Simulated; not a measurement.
# Ga4Cl8H4, a composed functional: a self-consistent calculation at fixed positions

Program: an electronic-structure code (development build), plane waves with its own PAW datasets. The cell is a known structure type with other elements put in, at an estimated volume, with no exact symmetry. It was generated, and needn't be a real material.

## Input

Lengths are in Å, energies in eV and positions fractional. Keys for the starting density, mixing and convergence are left out.

```yaml
crystal:
  lattice:
    - [6.2573324, -0.00238535, -0.00193076]
    - [3.13096094, -6.00662432, -0.00114408]
    - [0.615824, -0.00053053, -9.95559626]
  atoms:
    - { symbol: Ga, position: [0.326201, 0.744186, 0.420529] }
    - { symbol: Ga, position: [0.926228, 0.73254, 0.078245] }
    - { symbol: Ga, position: [0.670878, 0.264685, 0.578236] }
    - { symbol: Ga, position: [0.074315, 0.258627, 0.91945] }
    - { symbol: Cl, position: [0.964715, 0.782328, 0.41827] }
    - { symbol: Cl, position: [0.261031, 0.771807, 0.082254] }
    - { symbol: Cl, position: [0.033338, 0.232993, 0.579258] }
    - { symbol: Cl, position: [0.747365, 0.220277, 0.922874] }
    - { symbol: Cl, position: [0.445502, 0.636549, 0.643478] }
    - { symbol: Cl, position: [0.912937, 0.637474, 0.856498] }
    - { symbol: Cl, position: [0.567356, 0.361846, 0.357406] }
    - { symbol: Cl, position: [0.081445, 0.360838, 0.140288] }
    - { symbol: H, position: [0.420708, 0.874368, 0.36959] }
    - { symbol: H, position: [0.69886, 0.880614, 0.131063] }
    - { symbol: H, position: [0.581293, 0.114966, 0.632874] }
    - { symbol: H, position: [0.296635, 0.120375, 0.865916] }
kpoints:
  mp_grid: { grid: [3, 3, 2], shift: [0.5, 0.5, 0.0] }
magnetization:
  spin_polarized: false
scf:
  occupations: { method: gaussian, width: 0.0156 }
  lower_state_search: "off"
hamiltonian:
  pseudopotentials: { kind: paw }
  xc: { exchange: rpbe, correlation: pbe }
basis:
  ecutwfc: 420
```

## Result

- Free energy: -23895.3382 eV per cell, -1493.4586 eV per atom (its zero depends on the PAW datasets)
- Energy extrapolated to zero smearing: -23895.3382 eV per cell
- Valence electrons: 112
- k-points at the start of the run: 10
- Spin: not polarised

Electrons near each atom are the smooth valence density's integral over a sphere (radii in Å: Ga 1.40, Cl 1.28, H 0.66). The spheres may overlap, only waves up to 11 Å⁻¹ are summed, and the values aren't ionic charges.

| Atom | Electrons |
|---|---|
| Ga 1 | 12.43 |
| Ga 2 | 12.37 |
| Ga 3 | 12.37 |
| Ga 4 | 12.44 |
| Cl 5 | 6.27 |
| Cl 6 | 6.24 |
| Cl 7 | 6.26 |
| Cl 8 | 6.26 |
| Cl 9 | 6.26 |
| Cl 10 | 6.26 |
| Cl 11 | 6.26 |
| Cl 12 | 6.27 |
| H 13 | 0.80 |
| H 14 | 0.77 |
| H 15 | 0.72 |
| H 16 | 0.79 |

Long-wave Fourier components of the smooth valence density, as its integral over the cell times exp(-iG·r), in electrons:

| h k l | d, Å | Re | Im |
|---|---|---|---|
| 0 0 1 | 9.955 | 0.06 | -0.07 |
| 0 1 0 | 6.005 | -12.2 | -0.10 |
| 1 1 0 | 5.543 | 16.7 | -1.31 |
| 1 0 0 | 5.539 | 17.5 | 0.56 |
| 0 1 1 | 5.142 | 19.9 | -0.20 |
| 0 1 -1 | 5.142 | -20.5 | 0.30 |
| 0 0 2 | 4.978 | 30.6 | 0.12 |
| 1 1 1 | 4.960 | -21.2 | -0.32 |
| 1 0 1 | 4.958 | 20.1 | -0.10 |
| 1 1 -1 | 4.733 | -39.3 | 0.66 |
| 1 0 -1 | 4.731 | 37.7 | -0.11 |
| 0 1 2 | 3.833 | 2.16 | 1.03 |
| 0 1 -2 | 3.832 | 2.25 | -1.84 |
| 1 1 2 | 3.809 | 16.4 | 0.47 |

This state isn't known to be the ground state.
